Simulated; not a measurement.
# Ca2P2Cu2, a composed functional: a self-consistent calculation at fixed positions

Program: an electronic-structure code (development build), plane waves with its own PAW datasets. The cell is a known structure type with other elements put in, then strained and with its atoms displaced. It was generated, and needn't be a real material. It carries a charge of -1 e.

## Input

Lengths are in Å, energies in eV and positions fractional. Keys for the starting density, mixing and convergence are left out.

```yaml
crystal:
  lattice:
    - [4.337898, -0.054437, -0.042005]
    - [-2.216093, 3.701295, -0.00423]
    - [-0.076875, -0.053323, 7.956052]
  atoms:
    - { symbol: Ca, position: [0.983102, 0.977873, 0.005231] }
    - { symbol: Ca, position: [0.014504, 0.023269, 0.464637] }
    - { symbol: P, position: [0.385436, 0.70949, 0.721954] }
    - { symbol: P, position: [0.620434, 0.347364, 0.247056] }
    - { symbol: Cu, position: [0.280786, 0.631275, 0.266201] }
    - { symbol: Cu, position: [0.738246, 0.334448, 0.771894] }
kpoints:
  mp_grid: { grid: [5, 5, 3], shift: [0.5, 0.5, 0.0] }
magnetization:
  spin_polarized: false
scf:
  occupations: { method: fermi_dirac }
  lower_state_search: "off"
hamiltonian:
  pseudopotentials: { kind: paw }
  xc: { exchange: { pbe: 0.63, slater: 0.37 }, correlation: lda }
total_charge: -1
basis:
  ecutwfc: 420
```

## Result

- Free energy: -18370.8291 eV per cell, -3061.8048 eV per atom (its zero depends on the PAW datasets)
- Energy extrapolated to zero smearing: -18370.7664 eV per cell
- Valence electrons: 69
- k-points at the start of the run: 38
- Spin: not polarised

Electrons near each atom are the smooth valence density's integral over a sphere (radii in Å: Ca 1.40, P 1.39, Cu 1.40). The spheres may overlap, only waves up to 11 Å⁻¹ are summed, and the values aren't ionic charges.

| Atom | Electrons |
|---|---|
| Ca 1 | 8.52 |
| Ca 2 | 8.56 |
| P 3 | 4.52 |
| P 4 | 4.65 |
| Cu 5 | 18.66 |
| Cu 6 | 18.60 |

Long-wave Fourier components of the smooth valence density, as the integral over the cell of the density times exp(-iG·r), in electrons:

| h k l | d, Å | Re | Im |
|---|---|---|---|
| 0 0 1 | 7.954 | 0.16 | -2.39 |
| 0 0 2 | 3.977 | -24.0 | 9.14 |
| 1 -1 0 | 3.777 | -10.9 | 3.67 |
| 1 0 0 | 3.693 | 4.87 | 0.44 |
| 0 1 0 | 3.673 | -8.03 | -1.70 |
| 1 -1 -1 | 3.425 | -17.2 | 2.38 |
| 1 -1 1 | 3.399 | 16.1 | -9.25 |
| 1 0 -1 | 3.380 | 27.7 | 4.96 |
| 0 1 -1 | 3.352 | -19.8 | -3.56 |
| 1 0 1 | 3.320 | -26.5 | 5.35 |
| 0 1 1 | 3.317 | 20.2 | 0.19 |
| 1 -1 -2 | 2.752 | 29.7 | -0.42 |
| 1 0 -2 | 2.739 | 16.5 | -1.42 |
| 1 -1 2 | 2.725 | 29.7 | -5.77 |

This state isn't known to be the ground state.
